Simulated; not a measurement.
# NaO3Fe2, r2SCAN with spin-orbit coupling: a self-consistent calculation at fixed positions

Program: an electronic-structure code (development build), plane waves with its own PAW datasets. The cell is strained, with displaced atoms. It was generated, and needn't be a real material.

## Input

Lengths are in Å, energies in eV and positions fractional. Keys for the starting density, mixing and convergence are left out.

```yaml
crystal:
  lattice:
    - [2.941233, -0.007732, -0.016578]
    - [-1.477313, 2.627148, -0.021156]
    - [-0.042318, -0.086791, 7.676273]
  atoms:
    - { symbol: Na, position: [0.989055, 0.001229, 0.497536] }
    - { symbol: O, position: [0.321449, 0.659156, 0.670094] }
    - { symbol: O, position: [0.671666, 0.334516, 0.336393] }
    - { symbol: O, position: [0.9876, 0.992863, 0.003795] }
    - { symbol: Fe, position: [0.32287, 0.650121, 0.169466], spin: 4, spin_axis: [-0.00551, -0.01131, 0.99992] }
    - { symbol: Fe, position: [0.678275, 0.335835, 0.835906], spin: -4, spin_axis: [-0.00551, -0.01131, 0.99992] }
kpoints:
  mp_grid: { grid: [7, 7, 3], shift: [0.5, 0.5, 0.5] }
magnetization:
  noncollinear: true
  spin_orbit: true
scf:
  occupations: { method: cold, width: 0.0173 }
hamiltonian:
  pseudopotentials: { kind: paw_fr }
  xc: r2scan
total_charge: 1
basis:
  ecutwfc: 500
```

## Result

- Free energy: -12175.5190 eV per cell, -2029.2532 eV per atom (its zero depends on the PAW datasets)
- Energy extrapolated to zero smearing: -12175.5190 eV per cell
- Valence electrons: 58
- k-points at the start of the run: 147
- Spin: spinor wavefunctions
- Total spin moment of the cell: about (0.0, 0.0, 0.0) μB

Electrons near each atom are the smooth valence density's integral over a sphere (radii in Å: Na 1.40, O 0.95, Fe 1.40). The spheres may overlap, only waves up to 11 Å⁻¹ are summed, and the values aren't ionic charges. The spin moments are the program's own, under a smooth weight round each atom that overlaps its neighbours', so an atom can show some of a neighbour's spin and they needn't add up to the total.

| Atom | Electrons | Spin moment (x, y, z), μB |
|---|---|---|
| Na 1 | 8.96 | 0.00, 0.00, 0.01 |
| O 2 | 5.57 | 0.00, 0.01, -0.76 |
| O 3 | 5.59 | 0.00, -0.01, 0.74 |
| O 4 | 5.70 | 0.00, 0.00, 0.01 |
| Fe 5 | 15.16 | -0.02, -0.04, 3.94 |
| Fe 6 | 15.15 | 0.02, 0.04, -3.93 |

Long-wave Fourier components of the smooth valence density, as its integral over the cell times exp(-iG·r), in electrons:

| h k l | d, Å | Re | Im |
|---|---|---|---|
| 0 0 1 | 7.674 | 6.28 | -0.40 |
| 0 0 2 | 3.837 | -5.29 | 0.62 |
| 0 1 0 | 2.623 | -5.21 | -0.46 |
| 1 -1 0 | 2.571 | -4.25 | 1.09 |
| 1 0 0 | 2.559 | -2.29 | 0.70 |
| 0 0 3 | 2.558 | -14.6 | -0.03 |
| 0 1 -1 | 2.499 | -14.4 | -0.49 |
| 0 1 1 | 2.465 | 2.88 | 0.28 |
| 1 0 -1 | 2.443 | 4.52 | 0.03 |
| 1 -1 1 | 2.439 | 3.72 | -1.07 |
| 1 -1 -1 | 2.437 | -14.3 | 0.62 |
| 1 0 1 | 2.413 | -14.2 | 0.11 |
| 0 1 -2 | 2.188 | -2.11 | -0.72 |
| 1 0 -2 | 2.150 | 33.3 | 1.58 |

This state isn't known to be the ground state.
